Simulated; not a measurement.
# Rb2F6Ge, a composed functional: a self-consistent calculation at fixed positions

Program: an electronic-structure code (development build), plane waves with its own PAW datasets. The cell is a known structure type with other elements put in, at an estimated volume, with no exact symmetry. It was generated, and needn't be a real material.

## Input

Lengths are in Å, energies in eV and positions fractional. Keys for the starting density, mixing and convergence are left out.

```yaml
crystal:
  lattice:
    - [5.66528042, -0.08625552, -0.09009887]
    - [-2.90733942, 5.04069012, -0.00415736]
    - [-0.07415292, -0.0467631, 4.68446684]
  atoms:
    - { symbol: Rb, position: [0.319397, 0.670115, 0.675538] }
    - { symbol: Rb, position: [0.634827, 0.305012, 0.259497] }
    - { symbol: F, position: [0.143569, 0.853217, 0.208957] }
    - { symbol: F, position: [0.139825, 0.2947, 0.204521] }
    - { symbol: F, position: [0.707832, 0.879501, 0.217342] }
    - { symbol: F, position: [0.842905, 0.145931, 0.770803] }
    - { symbol: F, position: [0.272172, 0.128875, 0.794551] }
    - { symbol: F, position: [0.859791, 0.703326, 0.781769] }
    - { symbol: Ge, position: [0.9772, 0.970617, 0.030729] }
kpoints:
  mp_grid: { grid: [4, 4, 4], shift: [0.5, 0.5, 0.5] }
magnetization:
  spin_polarized: false
scf:
  occupations: { method: fermi_dirac, width: 0.0142 }
  lower_state_search: "off"
hamiltonian:
  pseudopotentials: { kind: paw }
  xc:
    exchange: { pbe: { weight: 1.0, kappa: 0.518, mu: 0.1292 } }
    correlation: lda
basis:
  ecutwfc: 420
```

## Result

- Free energy: -15644.7160 eV per cell, -1738.3018 eV per atom (its zero depends on the PAW datasets)
- Energy extrapolated to zero smearing: -15644.7160 eV per cell
- Valence electrons: 74
- k-points at the start of the run: 32
- Spin: not polarised

Electrons near each atom are the smooth valence density's integral over a sphere (radii in Å: Rb 1.40, F 0.96, Ge 1.40). The spheres may overlap, only waves up to 11 Å⁻¹ are summed, and the values aren't ionic charges.

| Atom | Electrons |
|---|---|
| Rb 1 | 7.48 |
| Rb 2 | 7.50 |
| F 3 | 6.88 |
| F 4 | 6.77 |
| F 5 | 6.87 |
| F 6 | 6.72 |
| F 7 | 6.76 |
| F 8 | 6.78 |
| Ge 9 | 16.41 |

Long-wave Fourier components of the smooth valence density, as its integral over the cell times exp(-iG·r), in electrons:

| h k l | d, Å | Re | Im |
|---|---|---|---|
| 0 1 0 | 4.995 | 19.4 | 1.28 |
| 1 -1 0 | 4.991 | 15.2 | -0.45 |
| 1 0 0 | 4.862 | 17.7 | 0.78 |
| 0 0 1 | 4.682 | 16.5 | -2.47 |
| 0 1 -1 | 3.452 | 15.3 | 2.42 |
| 1 -1 -1 | 3.446 | 13.8 | -0.66 |
| 1 0 -1 | 3.438 | 12.5 | 1.87 |
| 1 -1 1 | 3.384 | 13.8 | -4.30 |
| 0 1 1 | 3.381 | 11.5 | -2.61 |
| 1 0 1 | 3.311 | 14.0 | 1.68 |
| 1 -2 0 | 2.909 | 7.03 | -1.22 |
| 1 1 0 | 2.833 | 8.08 | 4.71 |
| 2 -1 0 | 2.831 | 7.40 | 0.15 |
| 0 2 0 | 2.498 | -7.00 | 2.34 |

This state isn't known to be the ground state.
